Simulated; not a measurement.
# Rb2Cu4Br5, r2SCAN: a self-consistent calculation at fixed positions

Program: an electronic-structure code (development build), plane waves with its own PAW datasets. The cell is a crystal's, with a point defect. It was generated, and needn't be a real material.

## Input

Lengths are in Å, energies in eV and positions fractional. Keys for the starting density, mixing and convergence are left out.

```yaml
crystal:
  lattice:
    - [5.043216, 6.184855, 0.068135]
    - [5.000298, -6.150546, 0.128747]
    - [-0.115945, 0.028535, -5.796236]
  atoms:
    - { symbol: Rb, position: [0.690868, 0.310084, 0.737537] }
    - { symbol: Rb, position: [0.282538, 0.67918, 0.21084] }
    - { symbol: Cu, position: [0.808819, 0.82747, 0.00672] }
    - { symbol: Cu, position: [0.160146, 0.152583, 0.482143] }
    - { symbol: Cu, position: [0.148397, 0.157932, 0.997325] }
    - { symbol: Cu, position: [0.851629, 0.860197, 0.505092] }
    - { symbol: Br, position: [0.125056, 0.892898, 0.77712] }
    - { symbol: Br, position: [0.881383, 0.087535, 0.224553] }
    - { symbol: Br, position: [0.594973, 0.831063, 0.75262] }
    - { symbol: Br, position: [0.399647, 0.174561, 0.251289] }
    - { symbol: Br, position: [0.164495, 0.401861, 0.763328] }
kpoints:
  mp_grid: { grid: [3, 3, 3], shift: [0.0, 0.5, 0.5] }
magnetization:
  spin_polarized: false
scf:
  occupations: { method: fermi_dirac, width: 0.0272 }
  lower_state_search: "off"
hamiltonian:
  pseudopotentials: { kind: paw }
  xc: r2scan
basis:
  ecutwfc: 500
```

## Result

- Free energy: -47051.8314 eV per cell, -4277.4392 eV per atom (its zero depends on the PAW datasets)
- Energy extrapolated to zero smearing: -47051.8288 eV per cell
- Valence electrons: 129
- k-points at the start of the run: 14
- Spin: not polarised

Electrons near each atom are the smooth valence density's integral over a sphere (radii in Å: Rb 1.40, Cu 1.40, Br 1.40). The spheres may overlap, only waves up to 11 Å⁻¹ are summed, and the values aren't ionic charges.

| Atom | Electrons |
|---|---|
| Rb 1 | 7.44 |
| Rb 2 | 7.45 |
| Cu 3 | 18.50 |
| Cu 4 | 18.41 |
| Cu 5 | 18.59 |
| Cu 6 | 18.28 |
| Br 7 | 6.18 |
| Br 8 | 6.25 |
| Br 9 | 6.22 |
| Br 10 | 6.18 |
| Br 11 | 6.16 |

Long-wave Fourier components of the smooth valence density, as its integral over the cell times exp(-iG·r), in electrons:

| h k l | d, Å | Re | Im |
|---|---|---|---|
| 1 0 0 | 7.813 | 35.4 | -4.46 |
| 0 1 0 | 7.758 | 45.1 | -3.21 |
| 1 -1 0 | 6.167 | 63.6 | 8.21 |
| 0 0 1 | 5.793 | 3.60 | 3.84 |
| 1 1 0 | 5.019 | -19.1 | 1.73 |
| 0 1 -1 | 4.726 | -1.46 | 8.15 |
| 1 0 -1 | 4.709 | 5.79 | -0.01 |
| 1 0 1 | 4.600 | -9.00 | 0.99 |
| 0 1 1 | 4.561 | -3.98 | -1.46 |
| 1 -1 1 | 4.244 | 1.85 | 2.18 |
| 1 -1 -1 | 4.201 | -2.82 | 6.60 |
| 2 0 0 | 3.906 | -35.9 | -8.80 |
| 0 2 0 | 3.879 | -31.7 | 3.17 |
| 1 1 -1 | 3.870 | -7.48 | -0.90 |

This state isn't known to be the ground state.
